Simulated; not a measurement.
# Ta, PBE: a self-consistent calculation at fixed positions

Program: an electronic-structure code (development build), plane waves with its own PAW datasets. The cell is a known structure type with other elements put in, at an estimated volume. It was generated, and needn't be a real material.

## Input

Lengths are in Å, energies in eV and positions fractional. Keys for the starting density, mixing and convergence are left out.

```yaml
crystal:
  lattice:
    - [0.0, 2.007391, 2.007391]
    - [2.007391, 0.0, 2.007391]
    - [2.007391, 2.007391, 0.0]
  atoms:
    - { symbol: Ta, position: [0.0, 0.0, 0.0] }
kpoints:
  mp_grid: { grid: [8, 8, 8], shift: [0.0, 0.0, 0.0] }
magnetization:
  spin_polarized: false
scf:
  occupations: { method: fermi_dirac }
  lower_state_search: "off"
hamiltonian:
  pseudopotentials: { kind: paw }
  xc: pbe
basis:
  ecutwfc: 420
```

## Result

- Free energy: -9931.7250 eV per cell, -9931.7250 eV per atom (its zero depends on the PAW datasets)
- Energy extrapolated to zero smearing: -9931.7001 eV per cell
- Valence electrons: 13
- k-points at the start of the run: 29
- Spin: not polarised

Electrons near each atom are the smooth valence density's integral over a sphere (radii in Å: Ta 1.40). The spheres may overlap, only waves up to 11 Å⁻¹ are summed, and the values aren't ionic charges.

| Atom | Electrons |
|---|---|
| Ta 1 | 11.66 |

Long-wave Fourier components of the smooth valence density, as its integral over the cell times exp(-iG·r), in electrons:

| h k l | d, Å | Re | Im |
|---|---|---|---|
| 0 0 1 | 2.318 | 4.54 | 0.00 |
| 0 1 0 | 2.318 | 4.54 | 0.00 |
| 1 0 0 | 2.318 | 4.54 | 0.00 |
| 1 1 1 | 2.318 | 4.54 | 0.00 |
| 0 1 1 | 2.007 | 3.43 | 0.00 |
| 1 0 1 | 2.007 | 3.43 | 0.00 |
| 1 1 0 | 2.007 | 3.43 | 0.00 |
| 0 1 -1 | 1.419 | 1.31 | 0.00 |
| 1 0 -1 | 1.419 | 1.31 | 0.00 |
| 1 1 2 | 1.419 | 1.31 | 0.00 |
| 1 2 1 | 1.419 | 1.31 | 0.00 |
| 1 -1 0 | 1.419 | 1.31 | 0.00 |
| 2 1 1 | 1.419 | 1.31 | 0.00 |
| 1 1 -1 | 1.210 | 0.43 | 0.00 |

This state isn't known to be the ground state.
